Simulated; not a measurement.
# K2IrO2, PBE with spin-orbit coupling: a self-consistent calculation at fixed positions

Program: an electronic-structure code (development build), plane waves with its own PAW datasets. The cell is a known structure type with other elements put in, then strained and with its atoms displaced. It was generated, and needn't be a real material.

## Input

Lengths are in Å, energies in eV and positions fractional. Keys for the starting density, mixing and convergence are left out.

```yaml
crystal:
  lattice:
    - [-0.022489, 3.989066, -0.003629]
    - [3.987225, -0.022489, -0.016031]
    - [2.008401, 1.989182, -6.575266]
  atoms:
    - { symbol: K, position: [0.663175, 0.654571, 0.682352] }
    - { symbol: K, position: [0.33989, 0.33606, 0.311232] }
    - { symbol: Ir, position: [0.018296, 0.01329, 0.993903], spin: 1, spin_axis: [0.28062, 0.27793, -0.9187] }
    - { symbol: O, position: [0.861242, 0.870084, 0.271031] }
    - { symbol: O, position: [0.134743, 0.113143, 0.742823] }
kpoints:
  mp_grid: { grid: [5, 5, 3], shift: [0.5, 0.5, 0.5] }
magnetization:
  noncollinear: true
  spin_orbit: true
scf:
  occupations: { method: fermi_dirac, width: 0.0583 }
hamiltonian:
  pseudopotentials: { kind: paw_fr }
  xc: pbe
basis:
  ecutwfc: 420
```

## Result

- Free energy: -16176.9548 eV per cell, -3235.3910 eV per atom (its zero depends on the PAW datasets)
- Energy extrapolated to zero smearing: -16176.9519 eV per cell
- Valence electrons: 47
- k-points at the start of the run: 75
- Spin: spinor wavefunctions
- Total spin moment of the cell: about (0.1, 0.0, 0.0) μB

Electrons near each atom are the smooth valence density's integral over a sphere (radii in Å: K 1.40, Ir 1.40, O 0.95). The spheres may overlap, only waves up to 11 Å⁻¹ are summed, and the values aren't ionic charges. The spin moments are the program's own, under a smooth weight round each atom that overlaps its neighbours', so an atom can show some of a neighbour's spin and they needn't add up to the total.

| Atom | Electrons | Spin moment (x, y, z), μB |
|---|---|---|
| K 1 | 7.87 | 0.00, 0.00, 0.00 |
| K 2 | 7.86 | 0.00, 0.00, 0.00 |
| Ir 3 | 16.92 | 0.02, 0.02, -0.01 |
| O 4 | 5.69 | 0.01, 0.01, -0.01 |
| O 5 | 5.88 | 0.01, 0.01, 0.00 |

Long-wave Fourier components of the smooth valence density, as its integral over the cell times exp(-iG·r), in electrons:

| h k l | d, Å | Re | Im |
|---|---|---|---|
| 0 0 1 | 6.565 | 8.12 | 0.43 |
| 0 1 1 | 3.824 | 11.4 | -0.87 |
| 1 0 1 | 3.819 | 11.9 | -1.25 |
| 1 0 0 | 3.815 | 12.0 | -1.20 |
| 0 1 0 | 3.807 | 12.6 | -0.78 |
| 0 0 2 | 3.283 | -5.87 | 1.41 |
| 0 1 2 | 2.959 | 12.1 | 0.86 |
| 1 0 2 | 2.951 | 12.5 | 0.43 |
| 1 0 -1 | 2.945 | 12.2 | -2.19 |
| 0 1 -1 | 2.936 | 12.7 | -1.74 |
| 1 -1 0 | 2.836 | 27.3 | -1.00 |
| 1 1 1 | 2.804 | 26.9 | -0.87 |
| 1 -1 -1 | 2.608 | 3.12 | -0.38 |
| 1 -1 1 | 2.599 | 4.88 | 0.13 |

This state isn't known to be the ground state.
